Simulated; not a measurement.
# C, r2SCAN: a self-consistent calculation at fixed positions

Program: an electronic-structure code (development build), plane waves with its own PAW datasets. The system is an isolated atom, molecule or cluster in a periodic box.

## Input

Lengths are in Å, energies in eV and positions fractional. Keys for the starting density, mixing and convergence are left out.

```yaml
crystal:
  lattice:
    - [11.692445, 0.0, 0.0]
    - [0.0, 10.144655, 0.0]
    - [0.0, 0.0, 8.871481]
  atoms:
    - { symbol: C, position: [0.71392, 0.197979, 0.74019] }
kpoints:
  mp_grid: { grid: [1, 1, 1], shift: [0.0, 0.0, 0.0] }
magnetization:
  spin_polarized: false
scf:
  occupations: { method: fermi_dirac, width: 0.0171 }
  lower_state_search: "off"
hamiltonian:
  pseudopotentials: { kind: paw }
  xc: r2scan
basis:
  ecutwfc: 500
```

## Result

- Free energy: -241.9132 eV per cell, -241.9132 eV per atom (its zero depends on the PAW datasets)
- Energy extrapolated to zero smearing: -241.8805 eV per cell
- Valence electrons: 4
- k-points at the start of the run: 1
- Spin: not polarised

Electrons near each atom are the smooth valence density's integral over a sphere (radii in Å: C 1.06). The spheres may overlap, only waves up to 11 Å⁻¹ are summed, and the values aren't ionic charges.

| Atom | Electrons |
|---|---|
| C 1 | 2.85 |

Long-wave Fourier components of the smooth valence density, as its integral over the cell times exp(-iG·r), in electrons:

| h k l | d, Å | Re | Im |
|---|---|---|---|
| 1 0 0 | 11.692 | -0.86 | 3.71 |
| 0 1 0 | 10.145 | 1.20 | -3.56 |
| 0 0 1 | 8.871 | -0.23 | 3.68 |
| 1 1 0 | 7.663 | 3.05 | 1.88 |
| 1 -1 0 | 7.663 | -3.56 | 0.36 |
| 1 0 1 | 7.067 | -3.37 | -1.00 |
| 1 0 -1 | 7.067 | 3.47 | 0.58 |
| 0 1 1 | 6.678 | 3.21 | 1.31 |
| 0 1 -1 | 6.678 | -3.34 | -0.91 |
| 2 0 0 | 5.846 | -2.98 | -1.45 |
| 1 1 1 | 5.799 | -1.91 | 2.70 |
| 1 1 -1 | 5.799 | 1.56 | -2.92 |
| 1 -1 1 | 5.799 | -0.13 | -3.31 |
| 1 -1 -1 | 5.799 | 0.53 | 3.27 |

A later search on this cell and these settings reached a state 12 meV per atom lower, so the state above isn't the ground state.
